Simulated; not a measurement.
# Fe2Se2, PBEsol +U: a self-consistent calculation at fixed positions

Program: an electronic-structure code (development build), plane waves with its own PAW datasets. The cell is a known structure type with other elements put in, at an estimated volume. It was generated, and needn't be a real material.

## Input

Lengths are in Å, energies in eV and positions fractional. Keys for the starting density, mixing and convergence are left out.

```yaml
crystal:
  lattice:
    - [2.74678086, 2.74678086, 0.0]
    - [-2.74678086, 2.74678086, 0.0]
    - [0.0, 0.0, 5.49356173]
  symmetry: { detect: false, time_reversal: true }
  atoms:
    - { symbol: Fe, position: [0.0, 0.0, 0.0], spin: 4.0 }
    - { symbol: Fe, position: [0.5, 0.5, 0.5], spin: 4.0 }
    - { symbol: Se, position: [0.0, 0.0, 0.5] }
    - { symbol: Se, position: [0.5, 0.5, 0.0] }
kpoints:
  mp_grid: { grid: [5, 5, 4], shift: [0.5, 0.5, 0.5] }
magnetization:
  spin_polarized: true
scf:
  occupations: { method: gaussian, width: 0.0331 }
hamiltonian:
  pseudopotentials: { kind: paw }
  xc: pbesol
  hubbard:
    projectors: all-electron-ortho-atomic
    sites: [{ species: Fe, l: d, u_eff: 6.02 }]
basis:
  ecutwfc: 420
```

## Result

- Free energy: -19742.1911 eV per cell, -4935.5478 eV per atom (its zero depends on the PAW datasets)
- Energy extrapolated to zero smearing: -19742.1911 eV per cell
- Valence electrons: 64
- k-points at the start of the run: 50
- Spin: collinear
- Total spin moment of the cell: about 8.0 μB

Electrons near each atom are the smooth valence density's integral over a sphere (radii in Å: Fe 1.40, Se 1.40). The spheres may overlap, only waves up to 11 Å⁻¹ are summed, and the values aren't ionic charges. The spin moments are the program's own, from other spheres that don't overlap.

| Atom | Electrons | Spin moment, μB |
|---|---|---|
| Fe 1 | 14.82 | 3.73 |
| Fe 2 | 14.82 | 3.73 |
| Se 3 | 15.10 | 0.07 |
| Se 4 | 15.10 | 0.07 |

Long-wave Fourier components of the smooth valence density, as the integral over the cell of the density times exp(-iG·r), in electrons:

| h k l | d, Å | Re | Im |
|---|---|---|---|
| 0 1 1 | 3.172 | 0.54 | 0.00 |
| 0 1 -1 | 3.172 | 0.54 | 0.00 |
| 1 0 1 | 3.172 | 0.46 | 0.00 |
| 1 0 -1 | 3.172 | 0.62 | 0.00 |
| 0 0 2 | 2.747 | 41.8 | 0.00 |
| 1 1 0 | 2.747 | 41.8 | 0.00 |
| 1 -1 0 | 2.747 | 41.8 | 0.00 |
| 1 1 -1 | 2.457 | 0.20 | 0.00 |
| 1 -1 -1 | 2.457 | -0.19 | 0.00 |
| 0 1 2 | 2.243 | -0.15 | 0.00 |
| 0 1 -2 | 2.243 | 0.15 | 0.00 |
| 1 1 2 | 1.942 | 31.3 | 0.00 |
| 1 1 -2 | 1.942 | 31.6 | 0.00 |
| 1 -1 2 | 1.942 | 31.3 | 0.00 |

This state isn't known to be the ground state.
